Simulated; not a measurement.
# Cl8Tl2PdHg2, BLYP: a self-consistent calculation at fixed positions

Program: an electronic-structure code (development build), plane waves with its own PAW datasets. The cell is a slab in vacuum. It was generated, and needn't be a real material.

## Input

Lengths are in Å, energies in eV and positions fractional. Keys for the starting density, mixing and convergence are left out.

```yaml
crystal:
  lattice:
    - [6.316261, 0.0, 0.0]
    - [2.924042, -5.774137, 0.0]
    - [0.0, 0.0, 19.586716]
  atoms:
    - { symbol: Cl, position: [0.162481, 0.23629, 0.431744] }
    - { symbol: Cl, position: [0.18812, 0.288944, 0.248185] }
    - { symbol: Tl, position: [0.41759, 0.407602, 0.024052] }
    - { symbol: Tl, position: [0.725696, 0.749561, 0.18249] }
    - { symbol: Pd, position: [0.015518, 0.067927, 0.107783] }
    - { symbol: Cl, position: [0.516539, 0.629208, 0.333113] }
    - { symbol: Cl, position: [0.84448, 0.964042, 0.331665] }
    - { symbol: Hg, position: [0.344818, 0.413499, 0.381146] }
    - { symbol: Hg, position: [0.005142, 0.124813, 0.287592] }
    - { symbol: Cl, position: [0.378761, 0.951177, 0.04428] }
    - { symbol: Cl, position: [0.222892, 0.714346, 0.16372] }
    - { symbol: Cl, position: [0.706976, 0.225881, 0.168148] }
    - { symbol: Cl, position: [0.944635, 0.376852, 0.047751] }
kpoints:
  mp_grid: { grid: [3, 3, 1], shift: [0.0, 0.5, 0.0] }
magnetization:
  spin_polarized: false
scf:
  occupations: { method: gaussian, width: 0.0183 }
  lower_state_search: "off"
hamiltonian:
  pseudopotentials: { kind: paw }
  xc: blyp
basis:
  ecutwfc: 420
```

## Result

- Free energy: -66295.6565 eV per cell, -5099.6659 eV per atom (its zero depends on the PAW datasets)
- Energy extrapolated to zero smearing: -66295.6565 eV per cell
- Valence electrons: 140
- k-points at the start of the run: 5
- Spin: not polarised

Electrons near each atom are the smooth valence density's integral over a sphere (radii in Å: Cl 1.28, Tl 1.40, Pd 1.40, Hg 1.40). The spheres may overlap, only waves up to 11 Å⁻¹ are summed, and the values aren't ionic charges.

| Atom | Electrons |
|---|---|
| Cl 1 | 6.28 |
| Cl 2 | 6.55 |
| Tl 3 | 11.10 |
| Tl 4 | 11.13 |
| Pd 5 | 17.65 |
| Cl 6 | 6.21 |
| Cl 7 | 6.74 |
| Hg 8 | 18.66 |
| Hg 9 | 19.38 |
| Cl 10 | 6.20 |
| Cl 11 | 6.24 |
| Cl 12 | 6.42 |
| Cl 13 | 6.31 |

Long-wave Fourier components of the smooth valence density, as its integral over the cell times exp(-iG·r), in electrons:

| h k l | d, Å | Re | Im |
|---|---|---|---|
| 0 0 1 | 19.587 | 19.8 | -94.8 |
| 0 0 2 | 9.793 | -12.6 | -4.48 |
| 0 0 3 | 6.529 | 20.7 | -25.6 |
| 0 1 0 | 5.774 | 4.69 | -31.0 |
| 1 0 0 | 5.635 | 15.7 | -18.1 |
| 0 1 1 | 5.538 | -6.88 | -6.29 |
| 0 1 -1 | 5.538 | 27.3 | 12.8 |
| 1 1 0 | 5.446 | 20.8 | -4.86 |
| 1 0 1 | 5.415 | -0.69 | -10.1 |
| 1 0 -1 | 5.415 | 10.6 | 26.0 |
| 1 1 1 | 5.247 | 3.20 | -28.1 |
| 1 1 -1 | 5.247 | 15.0 | 4.51 |
| 0 1 2 | 4.974 | -2.44 | -23.9 |
| 0 1 -2 | 4.974 | -26.1 | 12.3 |

This state isn't known to be the ground state.
